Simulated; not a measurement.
# Tl2Au4O4, r2SCAN: a self-consistent calculation at fixed positions

Program: an electronic-structure code (development build), plane waves with its own PAW datasets. The cell is a known structure type with other elements put in, then strained and with its atoms displaced. It was generated, and needn't be a real material.

## Input

Lengths are in Å, energies in eV and positions fractional. Keys for the starting density, mixing and convergence are left out.

```yaml
crystal:
  lattice:
    - [0.026071, 6.155653, 0.077379]
    - [5.881943, 0.023801, -0.013907]
    - [2.965289, 3.032422, -4.682132]
  atoms:
    - { symbol: Tl, position: [0.36446, 0.101502, 0.771946] }
    - { symbol: Tl, position: [0.64243, 0.892666, 0.214118] }
    - { symbol: Au, position: [0.495004, 0.506496, 0.023277] }
    - { symbol: Au, position: [0.999236, 0.508779, 0.004734] }
    - { symbol: O, position: [0.826968, 0.302487, 0.418032] }
    - { symbol: O, position: [0.236908, 0.273669, 0.431738] }
    - { symbol: O, position: [0.186211, 0.701046, 0.584558] }
    - { symbol: O, position: [0.73609, 0.69972, 0.595692] }
    - { symbol: Au, position: [0.988336, 0.988689, 0.508955] }
    - { symbol: Au, position: [0.015552, 0.518119, 0.495585] }
kpoints:
  mp_grid: { grid: [4, 4, 4], shift: [0.5, 0.5, 0.5] }
magnetization:
  spin_polarized: false
scf:
  occupations: { method: gaussian, width: 0.2485 }
  lower_state_search: "off"
hamiltonian:
  pseudopotentials: { kind: paw }
  xc: r2scan
basis:
  ecutwfc: 500
```

## Result

- Free energy: -77835.4523 eV per cell, -7783.5452 eV per atom (its zero depends on the PAW datasets)
- Energy extrapolated to zero smearing: -77835.3954 eV per cell
- Valence electrons: 126
- k-points at the start of the run: 32
- Spin: not polarised

Electrons near each atom are the smooth valence density's integral over a sphere (radii in Å: Tl 1.40, Au 1.40, O 0.95). The spheres may overlap, only waves up to 11 Å⁻¹ are summed, and the values aren't ionic charges.

| Atom | Electrons |
|---|---|
| Tl 1 | 11.21 |
| Tl 2 | 11.19 |
| Au 3 | 18.06 |
| Au 4 | 18.13 |
| O 5 | 5.73 |
| O 6 | 5.78 |
| O 7 | 5.78 |
| O 8 | 5.75 |
| Au 9 | 18.31 |
| Au 10 | 18.36 |

Long-wave Fourier components of the smooth valence density, as its integral over the cell times exp(-iG·r), in electrons:

| h k l | d, Å | Re | Im |
|---|---|---|---|
| 1 0 0 | 5.212 | 23.2 | -0.71 |
| 1 0 1 | 5.096 | -22.9 | 2.47 |
| 0 1 1 | 5.001 | -21.5 | 3.67 |
| 0 1 0 | 4.979 | -21.3 | 4.52 |
| 0 0 1 | 4.713 | -14.7 | -1.24 |
| 1 1 1 | 4.270 | 0.18 | -3.63 |
| 1 -1 0 | 4.234 | -0.95 | 0.33 |
| 1 1 0 | 3.186 | -16.2 | 3.01 |
| 1 -1 -1 | 3.183 | -16.1 | 0.97 |
| 1 1 2 | 3.143 | 16.2 | 0.57 |
| 1 -1 1 | 3.118 | 15.6 | 0.21 |
| 2 0 1 | 3.077 | 2.05 | -0.43 |
| 0 2 1 | 2.941 | 30.6 | -1.38 |
| 1 0 -1 | 2.827 | -35.8 | 0.05 |

This state isn't known to be the ground state.
